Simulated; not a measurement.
# H4S2, a composed functional: a self-consistent calculation at fixed positions

Program: an electronic-structure code (development build), plane waves with its own PAW datasets. The cell is strained, with displaced atoms. It was generated, and needn't be a real material.

## Input

Lengths are in Å, energies in eV and positions fractional. Keys for the starting density, mixing and convergence are left out.

```yaml
crystal:
  lattice:
    - [-2.865883, 5.722588, 2.886949]
    - [2.866496, 0.007254, 2.873053]
    - [2.851609, 2.843087, 0.022141]
  atoms:
    - { symbol: H, position: [0.136172, 0.351102, 0.304353] }
    - { symbol: H, position: [0.629521, 0.820553, 0.234769] }
    - { symbol: H, position: [0.342528, 0.133709, 0.768978] }
    - { symbol: H, position: [0.862295, 0.639248, 0.769511] }
    - { symbol: S, position: [0.980728, 0.042691, 0.983231] }
    - { symbol: S, position: [0.523929, 0.538496, 0.943251] }
kpoints:
  mp_grid: { grid: [3, 5, 6], shift: [0.5, 0.5, 0.0] }
magnetization:
  spin_polarized: false
scf:
  occupations: { method: fermi_dirac, width: 0.0601 }
  lower_state_search: "off"
hamiltonian:
  pseudopotentials: { kind: paw }
  xc: { exchange: b88, correlation: vwn5 }
basis:
  ecutwfc: 420
```

## Result

- Free energy: -1902.5545 eV per cell, -317.0924 eV per atom (its zero depends on the PAW datasets)
- Energy extrapolated to zero smearing: -1902.5494 eV per cell
- Valence electrons: 16
- k-points at the start of the run: 46
- Spin: not polarised

Electrons near each atom are the smooth valence density's integral over a sphere (radii in Å: H 0.66, S 1.32). The spheres may overlap, only waves up to 11 Å⁻¹ are summed, and the values aren't ionic charges.

| Atom | Electrons |
|---|---|
| H 1 | 0.42 |
| H 2 | 0.43 |
| H 3 | 0.41 |
| H 4 | 0.42 |
| S 5 | 4.83 |
| S 6 | 4.84 |

Long-wave Fourier components of the smooth valence density, as the integral over the cell of the density times exp(-iG·r), in electrons:

| h k l | d, Å | Re | Im |
|---|---|---|---|
| 1 0 0 | 6.623 | 0.06 | 1.26 |
| 0 1 1 | 3.451 | 0.20 | -0.52 |
| 0 1 0 | 3.450 | -0.10 | 0.00 |
| 1 0 1 | 3.424 | -0.13 | 0.40 |
| 1 1 1 | 3.312 | 5.74 | -0.30 |
| 2 0 0 | 3.311 | 5.26 | -0.25 |
| 1 -1 0 | 3.301 | 6.19 | 1.35 |
| 0 0 1 | 3.278 | 5.62 | 1.38 |
| 1 1 0 | 2.865 | 2.34 | -1.63 |
| 1 -1 -1 | 2.859 | 2.50 | -0.18 |
| 2 0 1 | 2.850 | 2.44 | 1.00 |
| 2 1 1 | 2.635 | 0.16 | 0.18 |
| 2 -1 0 | 2.624 | -0.31 | 1.01 |
| 1 0 -1 | 2.613 | 0.08 | 1.03 |

This state isn't known to be the ground state.
